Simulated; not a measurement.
# Pd2NdSi2, PBE +U: a self-consistent calculation at fixed positions

Program: an electronic-structure code (development build), plane waves with its own PAW datasets. The cell matches entry 1538950 of the Crystallography Open Database, at 0.977 times its volume per atom.

## Input

Lengths are in Å, energies in eV and positions fractional. Keys for the starting density, mixing and convergence are left out.

```yaml
crystal:
  lattice:
    - [-2.08547796, 2.08547796, 4.90779504]
    - [2.08547796, -2.08547796, 4.90779504]
    - [2.08547796, 2.08547796, -4.90779504]
  atoms:
    - { symbol: Pd, position: [0.75, 0.25, 0.5], spin: 1.0 }
    - { symbol: Pd, position: [0.25, 0.75, 0.5], spin: 1.0 }
    - { symbol: Nd, position: [0.0, 0.0, 0.0], spin: 3.0 }
    - { symbol: Si, position: [0.375, 0.375, 0.0] }
    - { symbol: Si, position: [0.625, 0.625, 0.0] }
kpoints:
  mp_grid: { grid: [5, 5, 6], shift: [0.0, 0.0, 0.5] }
magnetization:
  spin_polarized: true
scf:
  occupations: { method: fermi_dirac }
hamiltonian:
  pseudopotentials: { kind: paw }
  xc: pbe
  hubbard:
    projectors: all-electron-ortho-atomic
    sites: [{ species: Nd, l: f, u: 6.21, j: 0.42 }]
basis:
  ecutwfc: 420
```

## Result

- Free energy: -22552.6922 eV per cell, -4510.5384 eV per atom (its zero depends on the PAW datasets)
- Energy extrapolated to zero smearing: -22552.6493 eV per cell
- Valence electrons: 58
- k-points at the start of the run: 45
- Spin: collinear
- Total spin moment of the cell: about 3.1 μB

Electrons near each atom are the smooth valence density's integral over a sphere (radii in Å: Pd 1.40, Nd 1.40, Si 1.40). The spheres may overlap, only waves up to 11 Å⁻¹ are summed, and the values aren't ionic charges. The spin moments are the program's own, from other spheres that don't overlap.

| Atom | Electrons | Spin moment, μB |
|---|---|---|
| Pd 1 | 17.64 | 0.01 |
| Pd 2 | 17.64 | 0.01 |
| Nd 3 | 11.47 | 3.03 |
| Si 4 | 3.74 | -0.01 |
| Si 5 | 3.74 | -0.01 |

Eigenvalues of the Hubbard occupation matrices (spin up; spin down):

- Nd 3 4f: 0.01 0.01 0.01 0.01 1.00 1.00 1.00; 0.00 0.00 0.00 0.00 0.01 0.01 0.01

Long-wave Fourier components of the smooth valence density, as its integral over the cell times exp(-iG·r), in electrons:

| h k l | d, Å | Re | Im |
|---|---|---|---|
| 1 1 -1 | 4.908 | -20.1 | 0.00 |
| 0 1 0 | 3.839 | 5.81 | 0.00 |
| 0 1 -1 | 3.839 | 5.81 | 0.00 |
| 1 0 0 | 3.839 | 5.81 | 0.00 |
| 1 0 -1 | 3.839 | 5.81 | 0.00 |
| 0 0 1 | 2.949 | -14.7 | 0.00 |
| 1 -1 0 | 2.949 | -14.7 | 0.00 |
| 1 2 -2 | 2.574 | 6.04 | 0.00 |
| 1 2 -1 | 2.574 | 6.04 | 0.00 |
| 2 1 -2 | 2.574 | 6.04 | 0.00 |
| 2 1 -1 | 2.574 | 6.04 | 0.00 |
| 0 2 -1 | 2.528 | 24.9 | 0.00 |
| 1 1 -2 | 2.528 | 24.9 | 0.00 |
| 2 0 -1 | 2.528 | 24.9 | 0.00 |

This state isn't known to be the ground state. An open f shell has many self-consistent states, and a run often ends in a higher one.
